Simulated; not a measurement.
# Si8Pt8Th4, PBE: a self-consistent calculation at fixed positions

Program: an electronic-structure code (development build), plane waves with its own PAW datasets. The cell is strained, with displaced atoms. It was generated, and needn't be a real material.

## Input

Lengths are in Å, energies in eV and positions fractional. Keys for the starting density, mixing and convergence are left out.

```yaml
crystal:
  lattice:
    - [-2.216141, 6.433776, 5.143628]
    - [6.324261, -2.239588, 5.126593]
    - [2.055074, 2.078522, -5.127475]
  atoms:
    - { symbol: Si, position: [0.173869, 0.21572, 0.606431] }
    - { symbol: Si, position: [0.1853, 0.666912, 0.119861] }
    - { symbol: Si, position: [0.731082, 0.168474, 0.152044] }
    - { symbol: Si, position: [0.700091, 0.653895, 0.590103] }
    - { symbol: Si, position: [0.326307, 0.294117, 0.335203] }
    - { symbol: Si, position: [0.336714, 0.824553, 0.885222] }
    - { symbol: Si, position: [0.777842, 0.283886, 0.826911] }
    - { symbol: Si, position: [0.825482, 0.838742, 0.39079] }
    - { symbol: Pt, position: [0.363446, 0.111817, 0.057948] }
    - { symbol: Pt, position: [0.396448, 0.634882, 0.487471] }
    - { symbol: Pt, position: [0.866407, 0.133028, 0.526813] }
    - { symbol: Pt, position: [0.878567, 0.645754, 0.040784] }
    - { symbol: Pt, position: [0.138523, 0.38865, 0.020524] }
    - { symbol: Pt, position: [0.177413, 0.920563, 0.523791] }
    - { symbol: Pt, position: [0.627253, 0.371599, 0.508916] }
    - { symbol: Pt, position: [0.587551, 0.837531, 0.048186] }
    - { symbol: Th, position: [0.965865, 0.017136, 0.935642] }
    - { symbol: Th, position: [0.030248, 0.514708, 0.577233] }
    - { symbol: Th, position: [0.503878, 0.009698, 0.52705] }
    - { symbol: Th, position: [0.460784, 0.496049, 0.972274] }
kpoints:
  mp_grid: { grid: [3, 3, 4], shift: [0.5, 0.0, 0.5] }
magnetization:
  spin_polarized: false
scf:
  occupations: { method: fermi_dirac }
  lower_state_search: "off"
hamiltonian:
  pseudopotentials: { kind: paw }
  xc: pbe
basis:
  ecutwfc: 420
```

## Result

- Free energy: -158215.6341 eV per cell, -7910.7817 eV per atom (its zero depends on the PAW datasets)
- Energy extrapolated to zero smearing: -158215.4812 eV per cell
- Valence electrons: 224
- k-points at the start of the run: 18
- Spin: not polarised

Electrons near each atom are the smooth valence density's integral over a sphere (radii in Å: Si 1.40, Pt 1.40, Th 1.40). The spheres may overlap, only waves up to 11 Å⁻¹ are summed, and the values aren't ionic charges.

| Atom | Electrons |
|---|---|
| Si 1 | 3.75 |
| Si 2 | 4.10 |
| Si 3 | 3.66 |
| Si 4 | 3.68 |
| Si 5 | 4.90 |
| Si 6 | 4.71 |
| Si 7 | 4.16 |
| Si 8 | 4.07 |
| Pt 9 | 17.60 |
| Pt 10 | 17.22 |
| Pt 11 | 17.66 |
| Pt 12 | 17.08 |
| Pt 13 | 17.39 |
| Pt 14 | 17.17 |
| Pt 15 | 17.39 |
| Pt 16 | 17.54 |
| Th 17 | 8.64 |
| Th 18 | 8.59 |
| Th 19 | 8.62 |
| Th 20 | 8.60 |

Long-wave Fourier components of the smooth valence density, as its integral over the cell times exp(-iG·r), in electrons:

| h k l | d, Å | Re | Im |
|---|---|---|---|
| 1 0 0 | 7.870 | -8.55 | -6.90 |
| 0 1 0 | 7.754 | 2.20 | -0.15 |
| 1 -1 0 | 6.085 | -0.87 | 6.47 |
| 0 1 -1 | 5.322 | -10.4 | 8.19 |
| 1 0 -1 | 5.299 | 6.57 | -14.9 |
| 1 1 -1 | 5.131 | -80.8 | -10.8 |
| 1 1 0 | 5.093 | -0.27 | -9.18 |
| 0 0 1 | 5.082 | -2.51 | -2.44 |
| 2 0 0 | 3.935 | 7.34 | 7.56 |
| 2 0 -1 | 3.928 | 3.57 | 2.32 |
| 1 -1 1 | 3.925 | 12.8 | 2.25 |
| 0 2 -1 | 3.918 | -4.07 | -7.47 |
| 1 -1 -1 | 3.877 | 15.9 | 6.54 |
| 0 2 0 | 3.877 | 12.2 | -6.62 |

This state isn't known to be the ground state.
